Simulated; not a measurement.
# TiO2Ni, HSE06: a self-consistent calculation at fixed positions

Program: an electronic-structure code (development build), plane waves with its own PAW datasets. The cell is a known structure type with other elements put in, at an estimated volume. It was generated, and needn't be a real material.

## Input

Lengths are in Å, energies in eV and positions fractional. Keys for the starting density, mixing and convergence are left out.

```yaml
crystal:
  lattice:
    - [2.97551188, 0.0, 0.0]
    - [-1.48775544, 2.57686898, 0.0]
    - [0.0, -1.71790898, 5.70404879]
  atoms:
    - { symbol: Ti, position: [0.0, 0.0, 0.0] }
    - { symbol: O, position: [0.10792, 0.21584, 0.32376] }
    - { symbol: O, position: [0.89208, 0.78416, 0.67624] }
    - { symbol: Ni, position: [0.5, 0.0, 0.5] }
kpoints:
  mp_grid: { grid: [5, 5, 2], shift: [0, 0, 0] }
magnetization:
  spin_polarized: false
scf:
  occupations: { method: fermi_dirac }
hamiltonian:
  pseudopotentials: { kind: paw }
  xc: hse06
basis:
  ecutwfc: 420
```

## Result

The hybrid ran on the mesh above. Its free energy and density were then corrected to a 7×7×3 mesh, by adding the change that a PBE run showed between the two meshes.

- Free energy: -9470.2369 eV per cell, -2367.5592 eV per atom (its zero depends on the PAW datasets)
- Valence electrons: 42
- k-points at the start of the run: 18
- Spin: not polarised

Electrons near each atom are the smooth valence density's integral over a sphere (radii in Å: Ti 1.40, O 0.95, Ni 1.38). The spheres may overlap, only waves up to 11 Å⁻¹ are summed, and the values aren't ionic charges.

| Atom | Electrons |
|---|---|
| Ti 1 | 11.51 |
| O 2 | 5.78 |
| O 3 | 5.78 |
| Ni 4 | 18.14 |

Long-wave Fourier components of the smooth valence density, as its integral over the cell times exp(-iG·r), in electrons:

| h k l | d, Å | Re | Im |
|---|---|---|---|
| 0 0 1 | 5.704 | -11.2 | 0.00 |
| 0 0 2 | 2.852 | 14.9 | 0.00 |
| 1 -1 0 | 2.548 | 0.04 | 0.00 |
| 1 0 0 | 2.548 | 0.04 | 0.00 |
| 0 1 0 | 2.467 | 19.9 | 0.00 |
| 1 -1 1 | 2.467 | 19.8 | 0.00 |
| 1 0 -1 | 2.467 | 19.8 | 0.00 |
| 1 -1 -1 | 2.207 | 10.5 | 0.00 |
| 0 1 -2 | 2.207 | 10.4 | 0.00 |
| 1 0 1 | 2.207 | 10.5 | 0.00 |
| 1 -1 2 | 2.059 | -11.8 | 0.00 |
| 0 1 1 | 2.059 | -12.1 | 0.00 |
| 1 0 -2 | 2.059 | -11.8 | 0.00 |
| 0 1 -3 | 1.774 | -5.19 | 0.00 |

This state isn't known to be the ground state.
